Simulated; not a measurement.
# Er4In2Ge4, r2SCAN +U: a self-consistent calculation at fixed positions

Program: an electronic-structure code (development build), plane waves with its own PAW datasets. The cell is a known structure type with other elements put in, at an estimated volume. It was generated, and needn't be a real material.

## Input

Lengths are in Å, energies in eV and positions fractional. Keys for the starting density, mixing and convergence are left out.

```yaml
crystal:
  lattice:
    - [7.15984778, 0.0, 0.0]
    - [0.0, 7.15984778, 0.0]
    - [0.0, 0.0, 4.10487878]
  atoms:
    - { symbol: Er, position: [0.17773, 0.67773, 0.5], spin: 3.0 }
    - { symbol: Er, position: [0.32227, 0.17773, 0.5], spin: -3.0 }
    - { symbol: Er, position: [0.82227, 0.32227, 0.5], spin: 3.0 }
    - { symbol: Er, position: [0.67773, 0.82227, 0.5], spin: -3.0 }
    - { symbol: In, position: [0.0, 0.0, 0.0], spin: 0.0 }
    - { symbol: In, position: [0.5, 0.5, 0.0], spin: 0.0 }
    - { symbol: Ge, position: [0.37749, 0.87749, 0.0], spin: 0.0 }
    - { symbol: Ge, position: [0.12251, 0.37749, 0.0], spin: 0.0 }
    - { symbol: Ge, position: [0.62251, 0.12251, 0.0], spin: 0.0 }
    - { symbol: Ge, position: [0.87749, 0.62251, 0.0], spin: 0.0 }
kpoints:
  mp_grid: { grid: [3, 3, 5], shift: [0.5, 0.5, 0.5] }
magnetization:
  spin_polarized: true
scf:
  occupations: { method: fermi_dirac }
hamiltonian:
  pseudopotentials: { kind: paw }
  xc: r2scan
  hubbard:
    projectors: all-electron-ortho-atomic
    sites: [{ species: Er, l: f, u_eff: 2.79 }]
basis:
  ecutwfc: 500
```

## Result

- Free energy: -76840.7169 eV per cell, -7684.0717 eV per atom (its zero depends on the PAW datasets)
- Energy extrapolated to zero smearing: -76840.6502 eV per cell
- Valence electrons: 170
- k-points at the start of the run: 23 (the crystal's symmetry wasn't imposed)
- Spin: collinear
- Total spin moment of the cell: about 0.0 μB

Electrons near each atom are the smooth valence density's integral over a sphere (radii in Å: Er 1.40, In 1.40, Ge 1.40). The spheres may overlap, only waves up to 11 Å⁻¹ are summed, and the values aren't ionic charges. The spin moments are the program's own, from other spheres that don't overlap.

| Atom | Electrons | Spin moment, μB |
|---|---|---|
| Er 1 | 19.87 | 3.03 |
| Er 2 | 19.87 | -3.03 |
| Er 3 | 19.87 | 3.03 |
| Er 4 | 19.87 | -3.03 |
| In 5 | 11.55 | 0.00 |
| In 6 | 11.55 | 0.00 |
| Ge 7 | 13.22 | 0.00 |
| Ge 8 | 13.22 | 0.00 |
| Ge 9 | 13.22 | 0.00 |
| Ge 10 | 13.22 | 0.00 |

Long-wave Fourier components of the smooth valence density, as its integral over the cell times exp(-iG·r), in electrons:

| h k l | d, Å | Re | Im |
|---|---|---|---|
| 1 1 0 | 5.063 | -18.2 | 0.00 |
| 1 -1 0 | 5.063 | -18.2 | 0.00 |
| 0 0 1 | 4.105 | -4.09 | 0.00 |
| 0 2 0 | 3.580 | -20.5 | 0.00 |
| 2 0 0 | 3.580 | -20.5 | 0.00 |
| 1 2 0 | 3.202 | -14.1 | 0.00 |
| 1 -2 0 | 3.202 | 14.1 | 0.00 |
| 2 1 0 | 3.202 | 14.1 | 0.00 |
| 2 -1 0 | 3.202 | -14.1 | 0.00 |
| 1 1 1 | 3.188 | 6.70 | 0.00 |
| 1 1 -1 | 3.188 | 6.70 | 0.00 |
| 1 -1 1 | 3.188 | 6.70 | 0.00 |
| 1 -1 -1 | 3.188 | 6.70 | 0.00 |
| 0 2 1 | 2.698 | 47.4 | 0.00 |

This state isn't known to be the ground state. An open f shell has many self-consistent states, and a run often ends in a higher one.
